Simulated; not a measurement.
# SbNi, PBE: a self-consistent calculation at fixed positions

Program: an electronic-structure code (development build), plane waves with its own PAW datasets. The cell is a slab in vacuum. It was generated, and needn't be a real material.

## Input

Lengths are in Å, energies in eV and positions fractional. Keys for the starting density, mixing and convergence are left out.

```yaml
crystal:
  lattice:
    - [3.138184, 0.0, 0.0]
    - [0.002061, 3.194876, 0.0]
    - [0.0, 0.0, 15.254576]
  atoms:
    - { symbol: Sb, position: [0.600154, 0.497846, 0.032502] }
    - { symbol: Ni, position: [0.032112, 0.972327, 0.161586] }
kpoints:
  mp_grid: { grid: [6, 6, 1], shift: [0.5, 0.0, 0.0] }
magnetization:
  spin_polarized: false
scf:
  occupations: { method: fermi_dirac }
  lower_state_search: "off"
hamiltonian:
  pseudopotentials: { kind: paw }
  xc: pbe
basis:
  ecutwfc: 420
```

## Result

- Free energy: -12322.3842 eV per cell, -6161.1921 eV per atom (its zero depends on the PAW datasets)
- Energy extrapolated to zero smearing: -12322.3350 eV per cell
- Valence electrons: 33
- k-points at the start of the run: 18
- Spin: not polarised

Electrons near each atom are the smooth valence density's integral over a sphere (radii in Å: Sb 1.40, Ni 1.38). The spheres may overlap, only waves up to 11 Å⁻¹ are summed, and the values aren't ionic charges.

| Atom | Electrons |
|---|---|
| Sb 1 | 12.94 |
| Ni 2 | 17.06 |

Long-wave Fourier components of the smooth valence density, as its integral over the cell times exp(-iG·r), in electrons:

| h k l | d, Å | Re | Im |
|---|---|---|---|
| 0 0 1 | 15.255 | 23.7 | -18.1 |
| 0 0 2 | 7.627 | 4.86 | -20.8 |
| 0 0 3 | 5.085 | -6.22 | -8.57 |
| 0 0 4 | 3.814 | -2.02 | 4.26 |
| 0 1 0 | 3.195 | 4.45 | 2.30 |
| 1 0 0 | 3.138 | 6.14 | 2.65 |
| 0 1 1 | 3.127 | 0.29 | -8.54 |
| 0 1 -1 | 3.127 | -3.74 | 10.8 |
| 1 0 1 | 3.074 | -1.25 | -6.16 |
| 1 0 -1 | 3.074 | 1.21 | 13.7 |
| 0 0 5 | 3.051 | 9.49 | 5.31 |
| 0 1 2 | 2.947 | -11.7 | -9.59 |
| 0 1 -2 | 2.947 | -15.8 | 7.32 |
| 1 0 2 | 2.902 | -12.5 | -3.21 |

This state isn't known to be the ground state.
